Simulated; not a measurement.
# O4Al2K2, BLYP: a self-consistent calculation at fixed positions

Program: an electronic-structure code (development build), plane waves with its own PAW datasets. The cell is a known structure type with other elements put in, at an estimated volume. It was generated, and needn't be a real material.

## Input

Lengths are in Å, energies in eV and positions fractional. Keys for the starting density, mixing and convergence are left out.

```yaml
crystal:
  lattice:
    - [0.0, 3.814401, 3.814401]
    - [3.814401, 0.0, 3.814401]
    - [3.814401, 3.814401, 0.0]
  atoms:
    - { symbol: O, position: [0.125, 0.125, 0.125] }
    - { symbol: O, position: [0.625, 0.125, 0.125] }
    - { symbol: O, position: [0.125, 0.125, 0.625] }
    - { symbol: O, position: [0.125, 0.625, 0.125] }
    - { symbol: Al, position: [0.0, 0.0, 0.0] }
    - { symbol: Al, position: [0.25, 0.25, 0.25] }
    - { symbol: K, position: [0.5, 0.5, 0.5] }
    - { symbol: K, position: [0.75, 0.75, 0.75] }
kpoints:
  mp_grid: { grid: [4, 4, 4], shift: [0.0, 0.0, 0.0] }
magnetization:
  spin_polarized: false
scf:
  occupations: { method: cold, width: 0.0136 }
  lower_state_search: "off"
hamiltonian:
  pseudopotentials: { kind: paw }
  xc: blyp
basis:
  ecutwfc: 420
```

## Result

- Free energy: -6455.8190 eV per cell, -806.9774 eV per atom (its zero depends on the PAW datasets)
- Energy extrapolated to zero smearing: -6455.8190 eV per cell
- Valence electrons: 48
- k-points at the start of the run: 8
- Spin: not polarised

Electrons near each atom are the smooth valence density's integral over a sphere (radii in Å: O 0.95, Al 1.40, K 1.40). The spheres may overlap, only waves up to 11 Å⁻¹ are summed, and the values aren't ionic charges.

| Atom | Electrons |
|---|---|
| O 1 | 5.94 |
| O 2 | 5.94 |
| O 3 | 5.94 |
| O 4 | 5.94 |
| Al 5 | 6.12 |
| Al 6 | 6.12 |
| K 7 | 7.83 |
| K 8 | 7.83 |

Long-wave Fourier components of the smooth valence density, as its integral over the cell times exp(-iG·r), in electrons:

| h k l | d, Å | Re | Im |
|---|---|---|---|
| 0 0 1 | 4.404 | 2.51 | -2.51 |
| 0 1 0 | 4.404 | 2.51 | -2.51 |
| 1 0 0 | 4.404 | 2.51 | -2.51 |
| 1 1 1 | 4.404 | 2.51 | 2.51 |
| 0 1 -1 | 2.697 | 9.58 | 0.00 |
| 1 0 -1 | 2.697 | 9.58 | 0.00 |
| 1 1 2 | 2.697 | 9.58 | 0.00 |
| 1 2 1 | 2.697 | 9.58 | 0.00 |
| 1 -1 0 | 2.697 | 9.58 | 0.00 |
| 2 1 1 | 2.697 | 9.58 | 0.00 |
| 0 1 2 | 2.300 | -8.91 | -8.91 |
| 0 2 1 | 2.300 | -8.91 | -8.91 |
| 1 0 2 | 2.300 | -8.91 | -8.91 |
| 1 1 -1 | 2.300 | -8.91 | 8.91 |

This state isn't known to be the ground state.
